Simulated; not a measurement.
# Rh2BaB2, r2SCAN: a self-consistent calculation at fixed positions

Program: an electronic-structure code (development build), plane waves with its own PAW datasets. The cell is strained, with displaced atoms. It was generated, and needn't be a real material.

## Input

Lengths are in Å, energies in eV and positions fractional. Keys for the starting density, mixing and convergence are left out.

```yaml
crystal:
  lattice:
    - [-0.007514, 4.004281, -0.015212]
    - [3.995526, -0.007514, 0.014261]
    - [1.973517, 2.020239, -5.660722]
  atoms:
    - { symbol: Rh, position: [0.753869, 0.23126, 0.507171] }
    - { symbol: Rh, position: [0.235265, 0.700462, 0.540301] }
    - { symbol: Ba, position: [0.98773, 0.963697, 0.003504] }
    - { symbol: B, position: [0.350037, 0.334459, 0.353916] }
    - { symbol: B, position: [0.699859, 0.660972, 0.626814] }
kpoints:
  mp_grid: { grid: [5, 5, 3], shift: [0.5, 0.5, 0.5] }
magnetization:
  spin_polarized: false
scf:
  occupations: { method: fermi_dirac, width: 0.0224 }
  lower_state_search: "off"
hamiltonian:
  pseudopotentials: { kind: paw }
  xc: r2scan
basis:
  ecutwfc: 500
```

## Result

- Free energy: -19110.5025 eV per cell, -3822.1005 eV per atom (its zero depends on the PAW datasets)
- Energy extrapolated to zero smearing: -19110.5020 eV per cell
- Valence electrons: 50
- k-points at the start of the run: 38
- Spin: not polarised

Electrons near each atom are the smooth valence density's integral over a sphere (radii in Å: Rh 1.40, Ba 1.40, B 1.15). The spheres may overlap, only waves up to 11 Å⁻¹ are summed, and the values aren't ionic charges.

| Atom | Electrons |
|---|---|
| Rh 1 | 16.61 |
| Rh 2 | 16.64 |
| Ba 3 | 7.37 |
| B 4 | 2.73 |
| B 5 | 3.06 |

Long-wave Fourier components of the smooth valence density, as its integral over the cell times exp(-iG·r), in electrons:

| h k l | d, Å | Re | Im |
|---|---|---|---|
| 0 0 1 | 5.660 | -25.3 | 4.04 |
| 1 0 1 | 3.784 | 4.63 | 0.29 |
| 0 1 0 | 3.776 | 0.38 | 0.52 |
| 1 0 0 | 3.766 | 4.65 | 0.67 |
| 0 1 1 | 3.759 | 3.40 | 0.90 |
| 1 -1 0 | 2.833 | -14.6 | 2.76 |
| 0 0 2 | 2.830 | 21.4 | -6.08 |
| 1 1 1 | 2.823 | -14.9 | -1.40 |
| 1 0 2 | 2.757 | 2.18 | 0.83 |
| 0 1 -1 | 2.753 | 8.69 | 1.97 |
| 1 0 -1 | 2.736 | 1.80 | -0.82 |
| 0 1 2 | 2.733 | 6.97 | 0.67 |
| 1 -1 1 | 2.545 | 18.3 | -6.16 |
| 1 1 2 | 2.527 | 18.9 | -0.26 |

This state isn't known to be the ground state.
